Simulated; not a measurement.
# Zr5As4, a composed functional: a self-consistent calculation at fixed positions

Program: an electronic-structure code (development build), plane waves with its own PAW datasets. The cell is a known structure type with other elements put in, then strained and with its atoms displaced. It was generated, and needn't be a real material.

## Input

Lengths are in Å, energies in eV and positions fractional. Keys for the starting density, mixing and convergence are left out.

```yaml
crystal:
  lattice:
    - [-0.049686, -0.058289, 3.402466]
    - [5.173559, -4.943636, 1.713521]
    - [5.36762, 5.088012, -1.855461]
  atoms:
    - { symbol: Zr, position: [0.924974, 0.027405, 0.984724] }
    - { symbol: As, position: [0.285941, 0.749709, 0.346832] }
    - { symbol: As, position: [0.137334, 0.625658, 0.742907] }
    - { symbol: As, position: [0.693899, 0.230943, 0.654515] }
    - { symbol: As, position: [0.882351, 0.327543, 0.200223] }
    - { symbol: Zr, position: [0.30294, 0.974438, 0.66365] }
    - { symbol: Zr, position: [0.274543, 0.339452, 0.951667] }
    - { symbol: Zr, position: [0.656388, 0.073986, 0.322876] }
    - { symbol: Zr, position: [0.729115, 0.670848, 0.101098] }
kpoints:
  mp_grid: { grid: [3, 2, 1], shift: [0, 0, 0] }
magnetization:
  spin_polarized: false
scf:
  occupations: { method: fermi_dirac }
hamiltonian:
  pseudopotentials: { kind: paw }
  xc:
    exchange: hjs_pbesol
    correlation: pbesol
    exx: { coeff: 0.347, omega: 0.172 }
basis:
  ecutwfc: 420
```

## Result

The hybrid ran on the mesh above. Its free energy and density were then corrected to a 6×3×3 mesh, by adding the change that a PBEsol run showed between the two meshes.

- Free energy: -40095.9949 eV per cell, -4455.1105 eV per atom (its zero depends on the PAW datasets)
- Valence electrons: 120
- k-points at the start of the run: 4
- Spin: not polarised

Electrons near each atom are the smooth valence density's integral over a sphere (radii in Å: Zr 1.40, As 1.40). The spheres may overlap, only waves up to 11 Å⁻¹ are summed, and the values aren't ionic charges.

| Atom | Electrons |
|---|---|
| Zr 1 | 10.33 |
| As 2 | 14.29 |
| As 3 | 13.97 |
| As 4 | 14.46 |
| As 5 | 14.78 |
| Zr 6 | 10.30 |
| Zr 7 | 10.48 |
| Zr 8 | 10.25 |
| Zr 9 | 10.22 |

Long-wave Fourier components of the smooth valence density, as its integral over the cell times exp(-iG·r), in electrons:

| h k l | d, Å | Re | Im |
|---|---|---|---|
| 0 0 1 | 7.341 | 6.69 | -1.80 |
| 0 1 0 | 7.143 | 4.72 | -6.80 |
| 0 1 1 | 5.268 | -6.25 | -5.16 |
| 0 1 -1 | 4.983 | -13.0 | -5.82 |
| 0 0 2 | 3.671 | -21.0 | -9.68 |
| 0 2 0 | 3.571 | -17.6 | -10.1 |
| 0 1 2 | 3.341 | -5.82 | 0.97 |
| 0 2 1 | 3.284 | 15.7 | 14.4 |
| 1 0 -1 | 3.262 | -1.54 | 5.11 |
| 1 1 -1 | 3.251 | 6.41 | -1.24 |
| 1 1 0 | 3.210 | 17.4 | 5.12 |
| 0 1 -2 | 3.193 | 19.6 | -5.83 |
| 1 0 0 | 3.186 | 6.84 | 0.90 |
| 0 2 -1 | 3.144 | -4.23 | -4.57 |

This state isn't known to be the ground state.
